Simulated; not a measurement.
# TeN2Ca2, a composed functional: a self-consistent calculation at fixed positions

Program: an electronic-structure code (development build), plane waves with its own PAW datasets. The cell is a known structure type with other elements put in, at an estimated volume. It was generated, and needn't be a real material.

## Input

Lengths are in Å, energies in eV and positions fractional. Keys for the starting density, mixing and convergence are left out.

```yaml
crystal:
  lattice:
    - [0.0, 4.014624, 0.0]
    - [4.014624, 0.0, 0.0]
    - [2.007312, 2.007312, -6.709101]
  atoms:
    - { symbol: Te, position: [0.0, 0.0, 0.0] }
    - { symbol: "N", position: [0.25, 0.75, 0.5] }
    - { symbol: "N", position: [0.75, 0.25, 0.5] }
    - { symbol: Ca, position: [0.344, 0.344, 0.312] }
    - { symbol: Ca, position: [0.656, 0.656, 0.688] }
kpoints:
  mp_grid: { grid: [3, 3, 2], shift: [0, 0, 0] }
magnetization:
  spin_polarized: false
scf:
  occupations: { method: fermi_dirac }
hamiltonian:
  pseudopotentials: { kind: paw }
  xc: { preset: r2scan0, exx: 0.339 }
basis:
  ecutwfc: 500
```

## Result

The hybrid ran on the mesh above. Its free energy and density were then corrected to a 5×5×3 mesh, by adding the change that an r2SCAN run showed between the two meshes.

- Free energy: -11404.4774 eV per cell, -2280.8955 eV per atom (its zero depends on the PAW datasets)
- Valence electrons: 46
- k-points at the start of the run: 8
- Spin: not polarised

Electrons near each atom are the smooth valence density's integral over a sphere (radii in Å: Te 1.40, N 1.02, Ca 1.40). The spheres may overlap, only waves up to 11 Å⁻¹ are summed, and the values aren't ionic charges.

| Atom | Electrons |
|---|---|
| Te 1 | 14.02 |
| N 2 | 4.48 |
| N 3 | 4.48 |
| Ca 4 | 8.54 |
| Ca 5 | 8.54 |

Long-wave Fourier components of the smooth valence density, as its integral over the cell times exp(-iG·r), in electrons:

| h k l | d, Å | Re | Im |
|---|---|---|---|
| 0 0 1 | 6.709 | -1.83 | 0.00 |
| 0 1 0 | 3.846 | 3.93 | 0.00 |
| 0 1 1 | 3.846 | 3.93 | 0.00 |
| 1 0 0 | 3.846 | 3.93 | 0.00 |
| 1 0 1 | 3.846 | 3.93 | 0.00 |
| 0 0 2 | 3.355 | 8.76 | 0.00 |
| 0 1 2 | 2.988 | 20.3 | 0.00 |
| 0 1 -1 | 2.988 | 20.3 | 0.00 |
| 1 0 2 | 2.988 | 20.3 | 0.00 |
| 1 0 -1 | 2.988 | 20.3 | 0.00 |
| 1 1 1 | 2.839 | 13.1 | 0.00 |
| 1 -1 0 | 2.839 | 13.1 | 0.00 |
| 1 1 0 | 2.614 | 10.3 | 0.00 |
| 1 1 2 | 2.614 | 10.3 | 0.00 |

This state isn't known to be the ground state.
